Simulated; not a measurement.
# CuF2H2, PBE0: a self-consistent calculation at fixed positions

Program: an electronic-structure code (development build), plane waves with its own PAW datasets. The cell is a known structure type with other elements put in, at an estimated volume. It was generated, and needn't be a real material.

## Input

Lengths are in Å, energies in eV and positions fractional. Keys for the starting density, mixing and convergence are left out.

```yaml
crystal:
  lattice:
    - [3.17166245, 0.0, 0.0]
    - [-1.58583172, 2.74674075, 0.0]
    - [0.0, 0.0, 4.78018431]
  atoms:
    - { symbol: Cu, position: [0.0, 0.0, 0.0], spin: 1.0 }
    - { symbol: F, position: [0.3333, 0.6667, 0.7806] }
    - { symbol: F, position: [0.6667, 0.3333, 0.2194] }
    - { symbol: H, position: [0.3569, 0.6431, 0.5805] }
    - { symbol: H, position: [0.6431, 0.3569, 0.4195] }
kpoints:
  mp_grid: { grid: [4, 4, 2], shift: [0, 0, 0] }
magnetization:
  spin_polarized: true
scf:
  occupations: { method: fermi_dirac }
hamiltonian:
  pseudopotentials: { kind: paw }
  xc: pbe0
basis:
  ecutwfc: 420
```

## Result

The hybrid ran on the mesh above. Its free energy and density were then corrected to a 7×7×4 mesh, by adding the change that a PBE run showed between the two meshes.

- Free energy: -8268.2863 eV per cell, -1653.6573 eV per atom (its zero depends on the PAW datasets)
- Valence electrons: 35
- k-points at the start of the run: 14
- Spin: collinear, with every site's spin moment under 0.01 μB

Electrons near each atom are the smooth valence density's integral over a sphere (radii in Å: Cu 1.40, F 0.96, H 0.66). The spheres may overlap, only waves up to 11 Å⁻¹ are summed, and the values aren't ionic charges.

| Atom | Electrons |
|---|---|
| Cu 1 | 18.63 |
| F 2 | 6.90 |
| F 3 | 6.90 |
| H 4 | 1.03 |
| H 5 | 1.03 |

Long-wave Fourier components of the smooth valence density, as its integral over the cell times exp(-iG·r), in electrons:

| h k l | d, Å | Re | Im |
|---|---|---|---|
| 0 0 1 | 4.780 | 18.0 | 0.00 |
| 1 -1 0 | 2.747 | 8.81 | 0.00 |
| 0 1 0 | 2.747 | 8.44 | 0.00 |
| 1 0 0 | 2.747 | 8.44 | 0.00 |
| 0 0 2 | 2.390 | 4.73 | 0.00 |
| 1 -1 1 | 2.382 | 4.04 | 0.00 |
| 1 -1 -1 | 2.382 | 20.6 | 0.00 |
| 0 1 1 | 2.382 | 4.36 | 0.00 |
| 0 1 -1 | 2.382 | 20.8 | 0.00 |
| 1 0 1 | 2.382 | 20.8 | 0.00 |
| 1 0 -1 | 2.382 | 4.36 | 0.00 |
| 1 -1 2 | 1.803 | 12.1 | 0.00 |
| 1 -1 -2 | 1.803 | 15.8 | 0.00 |
| 0 1 2 | 1.803 | 11.9 | 0.00 |

This state isn't known to be the ground state.
